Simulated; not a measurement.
# Gd2As2, r2SCAN +U: a self-consistent calculation at fixed positions

Program: an electronic-structure code (development build), plane waves with its own PAW datasets. The cell is a known structure type with other elements put in, at an estimated volume. It was generated, and needn't be a real material.

## Input

Lengths are in Å, energies in eV and positions fractional. Keys for the starting density, mixing and convergence are left out.

```yaml
crystal:
  lattice:
    - [5.89725993, 2.94862997, 2.94862997]
    - [2.94862997, 5.89725993, 2.94862997]
    - [2.94862997, 2.94862997, 5.89725993]
  atoms:
    - { symbol: Gd, position: [0.0, 0.0, 0.0], spin: 7.0 }
    - { symbol: Gd, position: [0.5, 0.5, 0.5], spin: -7.0 }
    - { symbol: As, position: [0.25, 0.25, 0.25] }
    - { symbol: As, position: [0.75, 0.75, 0.75] }
kpoints:
  mp_grid: { grid: [5, 5, 5], shift: [0.5, 0.5, 0.5] }
magnetization:
  spin_polarized: true
scf:
  occupations: { method: fermi_dirac, width: 0.0533 }
hamiltonian:
  pseudopotentials: { kind: paw }
  xc: r2scan
  hubbard:
    projectors: all-electron-ortho-atomic
    sites: [{ species: Gd, l: f, u_eff: 2.95 }]
basis:
  ecutwfc: 500
```

## Result

- Free energy: -28428.4261 eV per cell, -7107.1065 eV per atom (its zero depends on the PAW datasets)
- Energy extrapolated to zero smearing: -28428.4220 eV per cell
- Valence electrons: 66
- k-points at the start of the run: 19
- Spin: collinear
- Total spin moment of the cell: about 0.0 μB

Electrons near each atom are the smooth valence density's integral over a sphere (radii in Å: Gd 1.40, As 1.40). The spheres may overlap, only waves up to 11 Å⁻¹ are summed, and the values aren't ionic charges. The spin moments are the program's own, from other spheres that don't overlap.

| Atom | Electrons | Spin moment, μB |
|---|---|---|
| Gd 1 | 15.64 | 7.07 |
| Gd 2 | 15.64 | -7.07 |
| As 3 | 14.28 | 0.00 |
| As 4 | 14.28 | 0.00 |

Long-wave Fourier components of the smooth valence density, as its integral over the cell times exp(-iG·r), in electrons:

| h k l | d, Å | Re | Im |
|---|---|---|---|
| 2 2 2 | 3.405 | 0.89 | 0.00 |
| 1 1 0 | 3.405 | 0.89 | 0.00 |
| 1 0 1 | 3.405 | 0.89 | 0.00 |
| 0 1 1 | 3.405 | 0.89 | 0.00 |
| 2 1 1 | 2.949 | 40.4 | 0.00 |
| 1 1 2 | 2.949 | 40.4 | 0.00 |
| 1 2 1 | 2.949 | 40.4 | 0.00 |
| 3 2 3 | 2.085 | 28.6 | 0.00 |
| 3 3 2 | 2.085 | 28.6 | 0.00 |
| 2 3 3 | 2.085 | 28.6 | 0.00 |
| 0 1 -1 | 2.085 | 28.6 | 0.00 |
| 1 0 -1 | 2.085 | 28.6 | 0.00 |
| 1 -1 0 | 2.085 | 28.6 | 0.00 |
| 4 3 3 | 1.778 | -1.76 | 0.00 |

This state isn't known to be the ground state.
